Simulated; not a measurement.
# Ce2Cu2, r2SCAN with spin-orbit coupling: a self-consistent calculation at fixed positions

Program: an electronic-structure code (development build), plane waves with its own PAW datasets. The cell is a known structure type with other elements put in, at an estimated volume. It was generated, and needn't be a real material.

## Input

Lengths are in Å, energies in eV and positions fractional. Keys for the starting density, mixing and convergence are left out.

```yaml
crystal:
  lattice:
    - [3.622389, 0.0, 0.0]
    - [0.0, 7.244778, 0.0]
    - [0.0, 0.0, 3.622389]
  atoms:
    - { symbol: Ce, position: [0.0, 0.0, 0.0], spin: 1, spin_axis: [0.0, 0.0, 1.0] }
    - { symbol: Ce, position: [0.0, 0.5, 0.0], spin: -1, spin_axis: [0.0, 0.0, 1.0] }
    - { symbol: Cu, position: [0.5, 0.25, 0.5], spin: 1, spin_axis: [0.0, 0.0, 1.0] }
    - { symbol: Cu, position: [0.5, 0.75, 0.5], spin: -1, spin_axis: [0.0, 0.0, 1.0] }
kpoints:
  mp_grid: { grid: [5, 3, 5], shift: [0.5, 0.0, 0.5] }
magnetization:
  noncollinear: true
  spin_orbit: true
scf:
  occupations: { method: fermi_dirac }
hamiltonian:
  pseudopotentials: { kind: paw_fr }
  xc: r2scan
basis:
  ecutwfc: 500
```

## Result

- Free energy: -26409.4037 eV per cell, -6602.3509 eV per atom (its zero depends on the PAW datasets)
- Energy extrapolated to zero smearing: -26409.2995 eV per cell
- Valence electrons: 62
- k-points at the start of the run: 18
- Spin: spinor wavefunctions
- Total spin moment of the cell: about (0.0, 0.0, 0.0) μB

Electrons near each atom are the smooth valence density's integral over a sphere (radii in Å: Ce 1.40, Cu 1.40). The spheres may overlap, only waves up to 11 Å⁻¹ are summed, and the values aren't ionic charges. The spin moments are the program's own, under a smooth weight round each atom that overlaps its neighbours', so an atom can show some of a neighbour's spin and they needn't add up to the total.

| Atom | Electrons | Spin moment (x, y, z), μB |
|---|---|---|
| Ce 1 | 9.43 | 0.00, 0.00, 0.86 |
| Ce 2 | 9.43 | 0.00, 0.00, -0.86 |
| Cu 3 | 18.39 | 0.00, 0.00, 0.00 |
| Cu 4 | 18.39 | 0.00, 0.00, 0.00 |

Long-wave Fourier components of the smooth valence density, as the integral over the cell of the density times exp(-iG·r), in electrons:

| h k l | d, Å | Re | Im |
|---|---|---|---|
| 0 0 1 | 3.622 | -19.6 | 0.00 |
| 0 2 0 | 3.622 | -19.6 | 0.00 |
| 1 0 0 | 3.622 | -19.6 | 0.00 |
| 0 2 1 | 2.561 | 33.5 | 0.00 |
| 0 2 -1 | 2.561 | 33.5 | 0.00 |
| 1 0 1 | 2.561 | 33.5 | 0.00 |
| 1 0 -1 | 2.561 | 33.5 | 0.00 |
| 1 2 0 | 2.561 | 33.5 | 0.00 |
| 1 -2 0 | 2.561 | 33.5 | 0.00 |
| 1 2 1 | 2.091 | -19.4 | 0.00 |
| 1 2 -1 | 2.091 | -19.4 | 0.00 |
| 1 -2 1 | 2.091 | -19.4 | 0.00 |
| 1 -2 -1 | 2.091 | -19.4 | 0.00 |
| 0 0 2 | 1.811 | 22.6 | 0.00 |

This state isn't known to be the ground state. An open f shell has many self-consistent states, and a run often ends in a higher one.
